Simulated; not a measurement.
# PbGeS4Li2N, ωPBEh: a self-consistent calculation at fixed positions

Program: an electronic-structure code (development build), plane waves with its own PAW datasets. The cell is a crystal's, with a point defect. It was generated, and needn't be a real material.

## Input

Lengths are in Å, energies in eV and positions fractional. Keys for the starting density, mixing and convergence are left out.

```yaml
crystal:
  lattice:
    - [-3.426458, 3.330558, 4.0297]
    - [3.302728, -3.31649, 3.913883]
    - [3.597023, 3.487056, -4.017876]
  atoms:
    - { symbol: Pb, position: [0.955011, 0.987719, 0.988511] }
    - { symbol: Ge, position: [0.492808, 0.476564, 0.009091] }
    - { symbol: S, position: [0.455302, 0.475363, 0.61913] }
    - { symbol: S, position: [0.527336, 0.124291, 0.990741] }
    - { symbol: S, position: [0.891301, 0.882913, 0.421313] }
    - { symbol: S, position: [0.147995, 0.538577, 0.025279] }
    - { symbol: Li, position: [0.733708, 0.256972, 0.494527] }
    - { symbol: Li, position: [0.265643, 0.757278, 0.495229] }
    - { symbol: "N", position: [0.599692, 0.721632, 0.506978] }
kpoints:
  mp_grid: { grid: [2, 2, 2], shift: [0, 0, 0] }
magnetization:
  spin_polarized: false
scf:
  occupations: { method: fermi_dirac, width: 0.1352 }
hamiltonian:
  pseudopotentials: { kind: paw }
  xc: wpbeh
basis:
  ecutwfc: 420
```

## Result

The hybrid ran on the mesh above. Its free energy and density were then corrected to a 4×4×4 mesh, by adding the change that a PBE run showed between the two meshes.

- Free energy: -20601.1738 eV per cell, -2289.0193 eV per atom (its zero depends on the PAW datasets)
- Valence electrons: 63
- k-points at the start of the run: 8
- Spin: not polarised

Electrons near each atom are the smooth valence density's integral over a sphere (radii in Å: Pb 1.40, Ge 1.40, S 1.32, Li 1.40, N 1.02). The spheres may overlap, only waves up to 11 Å⁻¹ are summed, and the values aren't ionic charges.

| Atom | Electrons |
|---|---|
| Pb 1 | 11.77 |
| Ge 2 | 12.99 |
| S 3 | 5.27 |
| S 4 | 5.38 |
| S 5 | 5.17 |
| S 6 | 5.26 |
| Li 7 | 2.50 |
| Li 8 | 2.92 |
| N 9 | 4.46 |

Long-wave Fourier components of the smooth valence density, as its integral over the cell times exp(-iG·r), in electrons:

| h k l | d, Å | Re | Im |
|---|---|---|---|
| 1 0 -1 | 5.286 | -0.36 | -0.46 |
| 1 0 0 | 5.182 | -8.17 | 3.72 |
| 0 1 -1 | 5.158 | -2.98 | -7.26 |
| 0 1 0 | 5.127 | -4.03 | 3.65 |
| 0 0 1 | 4.970 | 15.1 | 0.57 |
| 1 -1 0 | 4.728 | 21.8 | 4.29 |
| 1 1 -1 | 3.970 | 9.20 | 9.31 |
| 1 -1 -1 | 3.445 | 9.65 | -2.74 |
| 1 -1 1 | 3.406 | 9.13 | -0.65 |
| 1 1 -2 | 3.131 | 17.7 | 9.32 |
| 2 0 -1 | 3.078 | 18.4 | -0.47 |
| 1 1 0 | 3.074 | 19.1 | 9.96 |
| 0 2 -1 | 3.005 | 22.8 | -3.30 |
| 1 0 -2 | 2.945 | -2.71 | -2.90 |

This state isn't known to be the ground state.
